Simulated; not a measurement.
# Pt4Zr4Ge4, r2SCAN: a self-consistent calculation at fixed positions

Program: an electronic-structure code (development build), plane waves with its own PAW datasets. The cell is a known structure type with other elements put in, at an estimated volume, with no exact symmetry. It was generated, and needn't be a real material.

## Input

Lengths are in Å, energies in eV and positions fractional. Keys for the starting density, mixing and convergence are left out.

```yaml
crystal:
  lattice:
    - [6.41039357, 0.00794495, -0.00028514]
    - [0.00474336, 3.88214118, 0.02959271]
    - [-0.00032816, 0.05705835, 7.5248734]
  atoms:
    - { symbol: Pt, position: [0.139308, 0.265295, 0.063525] }
    - { symbol: Pt, position: [0.364638, 0.747918, 0.567805] }
    - { symbol: Pt, position: [0.653992, 0.266944, 0.436337] }
    - { symbol: Pt, position: [0.850736, 0.742912, 0.93294] }
    - { symbol: Zr, position: [0.02148, 0.237316, 0.687081] }
    - { symbol: Zr, position: [0.48613, 0.742042, 0.182707] }
    - { symbol: Zr, position: [0.522384, 0.265631, 0.81784] }
    - { symbol: Zr, position: [0.986566, 0.758635, 0.329177] }
    - { symbol: Ge, position: [0.24459, 0.245446, 0.355511] }
    - { symbol: Ge, position: [0.250961, 0.748695, 0.881337] }
    - { symbol: Ge, position: [0.767113, 0.220271, 0.11491] }
    - { symbol: Ge, position: [0.734112, 0.755737, 0.629993] }
kpoints:
  mp_grid: { grid: [3, 5, 3], shift: [0.5, 0.0, 0.0] }
magnetization:
  spin_polarized: false
scf:
  occupations: { method: fermi_dirac }
  lower_state_search: "off"
hamiltonian:
  pseudopotentials: { kind: paw }
  xc: r2scan
basis:
  ecutwfc: 500
```

## Result

- Free energy: -84149.6276 eV per cell, -7012.4690 eV per atom (its zero depends on the PAW datasets)
- Energy extrapolated to zero smearing: -84149.5934 eV per cell
- Valence electrons: 176
- k-points at the start of the run: 23
- Spin: not polarised

Electrons near each atom are the smooth valence density's integral over a sphere (radii in Å: Pt 1.40, Zr 1.40, Ge 1.40). The spheres may overlap, only waves up to 11 Å⁻¹ are summed, and the values aren't ionic charges.

| Atom | Electrons |
|---|---|
| Pt 1 | 17.51 |
| Pt 2 | 17.36 |
| Pt 3 | 17.36 |
| Pt 4 | 17.47 |
| Zr 5 | 10.14 |
| Zr 6 | 10.19 |
| Zr 7 | 10.24 |
| Zr 8 | 10.24 |
| Ge 9 | 13.77 |
| Ge 10 | 13.73 |
| Ge 11 | 13.78 |
| Ge 12 | 13.86 |

Long-wave Fourier components of the smooth valence density, as the integral over the cell of the density times exp(-iG·r), in electrons:

| h k l | d, Å | Re | Im |
|---|---|---|---|
| 0 0 1 | 7.524 | 2.02 | 0.64 |
| 1 0 0 | 6.410 | 0.53 | 1.68 |
| 1 0 -1 | 4.880 | 21.7 | 1.54 |
| 1 0 1 | 4.879 | 17.5 | -3.57 |
| 0 1 0 | 3.882 | -0.87 | 0.36 |
| 0 0 2 | 3.762 | 15.1 | 0.69 |
| 0 1 1 | 3.471 | -24.6 | -2.15 |
| 0 1 -1 | 3.429 | 24.3 | -0.65 |
| 1 1 0 | 3.324 | 1.75 | -2.72 |
| 1 -1 0 | 3.317 | 1.93 | 5.68 |
| 1 0 -2 | 3.245 | -10.2 | 1.41 |
| 1 0 2 | 3.244 | 11.6 | 5.24 |
| 2 0 0 | 3.205 | -26.1 | -1.40 |
| 1 1 1 | 3.055 | -4.48 | 3.02 |

This state isn't known to be the ground state.
